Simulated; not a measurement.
# Hg2Er2, PBE +U: a self-consistent calculation at fixed positions

Program: an electronic-structure code (development build), plane waves with its own PAW datasets. The cell is strained, with displaced atoms. It was generated, and needn't be a real material.

## Input

Lengths are in Å, energies in eV and positions fractional. Keys for the starting density, mixing and convergence are left out.

```yaml
crystal:
  lattice:
    - [3.625348, 0.014183, -3.652291]
    - [0.021737, 3.642371, 0.007554]
    - [3.630203, 0.02929, 3.657145]
  atoms:
    - { symbol: Hg, position: [0.027745, 0.513292, 0.478706], spin: 0.0 }
    - { symbol: Hg, position: [0.505994, 0.408803, 0.001278], spin: 0.0 }
    - { symbol: Er, position: [0.981697, 0.007884, 0.980777], spin: 3.0 }
    - { symbol: Er, position: [0.527056, 0.008985, 0.515994], spin: -3.0 }
kpoints:
  mp_grid: { grid: [4, 5, 4], shift: [0.5, 0.5, 0.0] }
magnetization:
  spin_polarized: true
scf:
  occupations: { method: fermi_dirac }
hamiltonian:
  pseudopotentials: { kind: paw }
  xc: pbe
  hubbard:
    projectors: all-electron-ortho-atomic
    sites: [{ species: Er, l: f, u_eff: 2.34 }]
basis:
  ecutwfc: 420
```

## Result

- Free energy: -51802.4813 eV per cell, -12950.6203 eV per atom (its zero depends on the PAW datasets)
- Energy extrapolated to zero smearing: -51802.3863 eV per cell
- Valence electrons: 84
- k-points at the start of the run: 40
- Spin: collinear
- Total spin moment of the cell: about 0.0 μB

Electrons near each atom are the smooth valence density's integral over a sphere (radii in Å: Hg 1.40, Er 1.40). The spheres may overlap, only waves up to 11 Å⁻¹ are summed, and the values aren't ionic charges. The spin moments are the program's own, from other spheres that don't overlap.

| Atom | Electrons | Spin moment, μB |
|---|---|---|
| Hg 1 | 18.72 | 0.00 |
| Hg 2 | 18.76 | 0.00 |
| Er 3 | 19.96 | 2.53 |
| Er 4 | 19.95 | -2.54 |

Long-wave Fourier components of the smooth valence density, as the integral over the cell of the density times exp(-iG·r), in electrons:

| h k l | d, Å | Re | Im |
|---|---|---|---|
| 0 0 1 | 5.153 | 0.11 | 1.72 |
| 1 0 0 | 5.146 | -0.10 | 2.99 |
| 1 0 -1 | 3.655 | 4.17 | 3.60 |
| 0 1 0 | 3.642 | 5.86 | -8.35 |
| 1 0 1 | 3.628 | 2.51 | 0.70 |
| 0 1 1 | 2.990 | 2.09 | -2.80 |
| 1 1 0 | 2.981 | -1.00 | 13.7 |
| 1 -1 0 | 2.965 | -2.32 | -2.03 |
| 0 1 -1 | 2.958 | 1.56 | -12.5 |
| 1 1 1 | 2.586 | 45.2 | 2.34 |
| 1 -1 -1 | 2.585 | 45.5 | -8.15 |
| 0 0 2 | 2.576 | 46.5 | 3.19 |
| 1 1 -1 | 2.575 | 45.0 | -0.90 |
| 2 0 0 | 2.573 | 45.7 | -5.86 |

A later search on this cell and these settings reached a lower state, so the state above isn't the ground state. An open f shell has many self-consistent states, and a run often ends in a higher one.
